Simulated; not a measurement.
# Cl8Pd2Ag4, r2SCAN: a self-consistent calculation at fixed positions

Program: an electronic-structure code (development build), plane waves with its own PAW datasets. The cell is strained, with displaced atoms. It was generated, and needn't be a real material.

## Input

Lengths are in Å, energies in eV and positions fractional. Keys for the starting density, mixing and convergence are left out.

```yaml
crystal:
  lattice:
    - [4.944146, 4.003435, 0.025328]
    - [4.951597, -4.012771, 0.026395]
    - [-0.041418, 0.00107, -7.985725]
  atoms:
    - { symbol: Cl, position: [0.773714, 0.764767, 0.97768] }
    - { symbol: Cl, position: [0.731943, 0.70965, 0.496092] }
    - { symbol: Cl, position: [0.214913, 0.244514, 0.998137] }
    - { symbol: Cl, position: [0.286361, 0.272211, 0.509488] }
    - { symbol: Pd, position: [0.003366, 0.031159, 0.012606] }
    - { symbol: Pd, position: [0.46308, 0.476387, 0.496376] }
    - { symbol: Ag, position: [0.973549, 0.496421, 0.756303] }
    - { symbol: Ag, position: [0.532641, 0.993385, 0.266573] }
    - { symbol: Ag, position: [0.028914, 0.484805, 0.234231] }
    - { symbol: Ag, position: [0.462024, 0.995244, 0.757199] }
    - { symbol: Cl, position: [0.822266, 0.160121, 0.798856] }
    - { symbol: Cl, position: [0.666814, 0.343578, 0.316818] }
    - { symbol: Cl, position: [0.176769, 0.818261, 0.172934] }
    - { symbol: Cl, position: [0.337536, 0.67511, 0.703622] }
kpoints:
  mp_grid: { grid: [3, 3, 3], shift: [0.5, 0.5, 0.5] }
magnetization:
  spin_polarized: false
scf:
  occupations: { method: methfessel_paxton, width: 0.03 }
  lower_state_search: "off"
hamiltonian:
  pseudopotentials: { kind: paw }
  xc: r2scan
basis:
  ecutwfc: 500
```

## Result

- Free energy: -53059.2248 eV per cell, -3789.9446 eV per atom (its zero depends on the PAW datasets)
- Energy extrapolated to zero smearing: -53059.2248 eV per cell
- Valence electrons: 168
- k-points at the start of the run: 14
- Spin: not polarised

Electrons near each atom are the smooth valence density's integral over a sphere (radii in Å: Cl 1.28, Pd 1.40, Ag 1.40). The spheres may overlap, only waves up to 11 Å⁻¹ are summed, and the values aren't ionic charges.

| Atom | Electrons |
|---|---|
| Cl 1 | 6.23 |
| Cl 2 | 6.23 |
| Cl 3 | 6.43 |
| Cl 4 | 6.83 |
| Pd 5 | 18.05 |
| Pd 6 | 18.47 |
| Ag 7 | 17.92 |
| Ag 8 | 17.86 |
| Ag 9 | 17.89 |
| Ag 10 | 17.95 |
| Cl 11 | 6.42 |
| Cl 12 | 6.59 |
| Cl 13 | 6.54 |
| Cl 14 | 6.46 |

Long-wave Fourier components of the smooth valence density, as its integral over the cell times exp(-iG·r), in electrons:

| h k l | d, Å | Re | Im |
|---|---|---|---|
| 0 0 1 | 7.985 | 1.77 | 0.38 |
| 0 1 0 | 6.234 | -1.97 | -5.61 |
| 1 0 0 | 6.223 | 0.10 | -4.47 |
| 1 1 0 | 4.948 | -33.4 | -1.01 |
| 0 1 -1 | 4.930 | 34.5 | 0.20 |
| 1 0 -1 | 4.924 | 39.2 | 1.64 |
| 0 1 1 | 4.898 | 31.3 | 0.78 |
| 1 0 1 | 4.894 | 41.0 | 0.29 |
| 1 1 -1 | 4.226 | -10.4 | -7.04 |
| 1 1 1 | 4.186 | 9.45 | -9.63 |
| 1 -1 0 | 4.008 | -22.0 | 5.69 |
| 0 0 2 | 3.993 | -26.4 | 1.96 |
| 1 -1 1 | 3.583 | -2.93 | 1.26 |
| 1 -1 -1 | 3.582 | -0.83 | 3.89 |

This state isn't known to be the ground state.
